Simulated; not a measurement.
# BaTiO3, PBE0: a self-consistent calculation at fixed positions

Program: an electronic-structure code (development build), plane waves with its own PAW datasets. The cell matches entry 9016638 of the Crystallography Open Database, at 1.007 times its volume per atom.

## Input

Lengths are in Å, energies in eV and positions fractional. Keys for the starting density, mixing and convergence are left out.

```yaml
crystal:
  lattice:
    - [-3.99640871, 0.0, 0.0]
    - [0.0, -2.84396086, 2.85147781]
    - [0.0, 2.84396086, 2.85147781]
  atoms:
    - { symbol: Ba, position: [0.0, 0.0, 0.0] }
    - { symbol: Ti, position: [0.5, 0.5169, 0.5169] }
    - { symbol: O, position: [0.0, 0.401, 0.401] }
    - { symbol: O, position: [0.5, 0.9926, 0.5046] }
    - { symbol: O, position: [0.5, 0.5046, 0.9926] }
kpoints:
  mp_grid: { grid: [2, 2, 2], shift: [0, 0, 0] }
magnetization:
  spin_polarized: true
scf:
  occupations: { method: fermi_dirac }
hamiltonian:
  pseudopotentials: { kind: paw }
  xc: pbe0
basis:
  ecutwfc: 420
```

## Result

The hybrid ran on the mesh above. Its free energy and density were then corrected to a 5×5×5 mesh, by adding the change that a PBE run showed between the two meshes.

- Free energy: -10161.8692 eV per cell, -2032.3738 eV per atom (its zero depends on the PAW datasets)
- Valence electrons: 40
- k-points at the start of the run: 6
- Spin: collinear, with every site's spin moment under 0.01 μB

Electrons near each atom are the smooth valence density's integral over a sphere (radii in Å: Ba 1.40, Ti 1.40, O 0.95). The spheres may overlap, only waves up to 11 Å⁻¹ are summed, and the values aren't ionic charges.

| Atom | Electrons |
|---|---|
| Ba 1 | 7.51 |
| Ti 2 | 11.43 |
| O 3 | 5.73 |
| O 4 | 5.73 |
| O 5 | 5.73 |

Long-wave Fourier components of the smooth valence density, as its integral over the cell times exp(-iG·r), in electrons:

| h k l | d, Å | Re | Im |
|---|---|---|---|
| 0 0 1 | 4.027 | -7.43 | -1.73 |
| 0 1 0 | 4.027 | -7.43 | -1.73 |
| 1 0 0 | 3.996 | -8.44 | 0.00 |
| 0 1 1 | 2.852 | 2.39 | 2.58 |
| 0 1 -1 | 2.844 | 5.51 | 0.00 |
| 1 0 1 | 2.837 | 6.25 | -3.63 |
| 1 0 -1 | 2.837 | 6.25 | 3.63 |
| 1 1 0 | 2.837 | 6.25 | -3.63 |
| 1 -1 0 | 2.837 | 6.25 | 3.63 |
| 1 1 1 | 2.321 | 4.84 | 4.87 |
| 1 -1 -1 | 2.321 | 4.84 | -4.87 |
| 1 1 -1 | 2.317 | 7.14 | 0.00 |
| 1 -1 1 | 2.317 | 7.14 | 0.00 |
| 0 0 2 | 2.014 | 12.7 | 2.07 |

This state isn't known to be the ground state. A hybrid can settle in a wrong state on a partly filled d or f shell, so these values are doubtful.
